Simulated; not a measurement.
# Bi2Pb4Te2S4, PBE: a self-consistent calculation at fixed positions

Program: an electronic-structure code (development build), plane waves with its own PAW datasets. The cell is a crystal's, with a point defect. It was generated, and needn't be a real material.

## Input

Lengths are in Å, energies in eV and positions fractional. Keys for the starting density, mixing and convergence are left out.

```yaml
crystal:
  lattice:
    - [2.268958, 3.849495, 0.070559]
    - [-2.06175, 3.729863, 0.026611]
    - [0.177547, -2.211637, 22.664187]
  atoms:
    - { symbol: Bi, position: [0.496109, 0.655164, 0.619985] }
    - { symbol: Bi, position: [0.39264, 0.489643, 0.365346] }
    - { symbol: Pb, position: [0.925286, 0.011942, 0.780673] }
    - { symbol: Pb, position: [0.07298, 0.133552, 0.225303] }
    - { symbol: Pb, position: [0.311974, 0.282837, 0.933725] }
    - { symbol: Pb, position: [0.637998, 0.781484, 0.081194] }
    - { symbol: Te, position: [0.886669, 0.831845, 0.576669] }
    - { symbol: Te, position: [0.072974, 0.184473, 0.44049] }
    - { symbol: S, position: [0.828197, 0.785865, 0.281138] }
    - { symbol: S, position: [0.53636, 0.609224, 0.847361] }
    - { symbol: S, position: [0.465765, 0.335273, 0.126362] }
    - { symbol: S, position: [0.946055, 0.09447, 0.00033] }
kpoints:
  mp_grid: { grid: [5, 5, 1], shift: [0.5, 0.0, 0.5] }
magnetization:
  spin_polarized: false
scf:
  occupations: { method: fermi_dirac }
  lower_state_search: "off"
hamiltonian:
  pseudopotentials: { kind: paw }
  xc: pbe
basis:
  ecutwfc: 420
```

## Result

- Free energy: -89986.4576 eV per cell, -7498.8715 eV per atom (its zero depends on the PAW datasets)
- Energy extrapolated to zero smearing: -89986.3976 eV per cell
- Valence electrons: 142
- k-points at the start of the run: 13
- Spin: not polarised

Electrons near each atom are the smooth valence density's integral over a sphere (radii in Å: Bi 1.40, Pb 1.40, Te 1.40, S 1.32). The spheres may overlap, only waves up to 11 Å⁻¹ are summed, and the values aren't ionic charges.

| Atom | Electrons |
|---|---|
| Bi 1 | 13.06 |
| Bi 2 | 12.69 |
| Pb 3 | 11.86 |
| Pb 4 | 11.90 |
| Pb 5 | 11.85 |
| Pb 6 | 12.12 |
| Te 7 | 14.36 |
| Te 8 | 14.04 |
| S 9 | 5.30 |
| S 10 | 5.23 |
| S 11 | 5.46 |
| S 12 | 5.22 |

Long-wave Fourier components of the smooth valence density, as its integral over the cell times exp(-iG·r), in electrons:

| h k l | d, Å | Re | Im |
|---|---|---|---|
| 0 0 1 | 22.687 | -7.56 | -5.83 |
| 0 0 2 | 11.344 | 8.55 | -1.05 |
| 0 0 3 | 7.562 | 2.67 | 6.20 |
| 0 0 4 | 5.672 | -16.7 | -10.1 |
| 0 0 5 | 4.537 | 26.9 | -2.11 |
| 1 0 0 | 3.847 | 6.18 | -0.78 |
| 1 0 -1 | 3.809 | -2.69 | 2.82 |
| 0 0 6 | 3.781 | -36.0 | 17.2 |
| 1 0 1 | 3.777 | -20.5 | -0.08 |
| 1 1 -1 | 3.773 | -4.08 | -6.40 |
| 1 1 0 | 3.772 | 9.62 | -4.09 |
| 1 1 -2 | 3.674 | -11.9 | -5.45 |
| 1 0 -2 | 3.672 | -26.2 | -8.42 |
| 1 1 1 | 3.671 | -19.8 | 9.43 |

This state isn't known to be the ground state.
